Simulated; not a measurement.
# N2SbTh2, PBE with spin-orbit coupling: a self-consistent calculation at fixed positions

Program: an electronic-structure code (development build), plane waves with its own PAW datasets. The cell matches entry 2106251 of the Crystallography Open Database, at 1.012 times its volume per atom.

## Input

Lengths are in Å, energies in eV and positions fractional. Keys for the starting density, mixing and convergence are left out.

```yaml
crystal:
  lattice:
    - [0.0, 4.064653, 0.0]
    - [4.064653, 0.0, 0.0]
    - [2.032326, 2.032326, -6.81123]
  atoms:
    - { symbol: "N", position: [0.25, 0.75, 0.5] }
    - { symbol: "N", position: [0.75, 0.25, 0.5] }
    - { symbol: Sb, position: [0.0, 0.0, 0.0] }
    - { symbol: Th, position: [0.344, 0.344, 0.312] }
    - { symbol: Th, position: [0.656, 0.656, 0.688] }
kpoints:
  mp_grid: { grid: [5, 5, 3], shift: [0.0, 0.0, 0.0] }
magnetization:
  noncollinear: true
  spin_orbit: true
scf:
  occupations: { method: fermi_dirac, width: 0.0378 }
hamiltonian:
  pseudopotentials: { kind: paw_fr }
  xc: pbe
basis:
  ecutwfc: 420
```

## Result

- Free energy: -33876.0869 eV per cell, -6775.2174 eV per atom (its zero depends on the PAW datasets)
- Energy extrapolated to zero smearing: -33876.0804 eV per cell
- Valence electrons: 49
- k-points at the start of the run: 24
- Spin: spinor wavefunctions, with every site's spin moment under 0.01 μB

Electrons near each atom are the smooth valence density's integral over a sphere (radii in Å: N 1.02, Sb 1.40, Th 1.40). The spheres may overlap, only waves up to 11 Å⁻¹ are summed, and the values aren't ionic charges.

| Atom | Electrons |
|---|---|
| N 1 | 4.90 |
| N 2 | 4.90 |
| Sb 3 | 13.10 |
| Th 4 | 8.60 |
| Th 5 | 8.60 |

Long-wave Fourier components of the smooth valence density, as its integral over the cell times exp(-iG·r), in electrons:

| h k l | d, Å | Re | Im |
|---|---|---|---|
| 0 0 1 | 6.811 | -3.37 | 0.00 |
| 0 1 0 | 3.895 | 4.26 | 0.00 |
| 0 1 1 | 3.895 | 4.26 | 0.00 |
| 1 0 0 | 3.895 | 4.26 | 0.00 |
| 1 0 1 | 3.895 | 4.26 | 0.00 |
| 0 0 2 | 3.406 | 10.7 | 0.00 |
| 0 1 2 | 3.029 | 16.7 | 0.00 |
| 0 1 -1 | 3.029 | 16.7 | 0.00 |
| 1 0 2 | 3.029 | 16.7 | 0.00 |
| 1 0 -1 | 3.029 | 16.7 | 0.00 |
| 1 1 1 | 2.874 | 8.82 | 0.00 |
| 1 -1 0 | 2.874 | 8.82 | 0.00 |
| 1 1 2 | 2.648 | 11.9 | 0.00 |
| 1 1 0 | 2.648 | 11.9 | 0.00 |

This state isn't known to be the ground state.
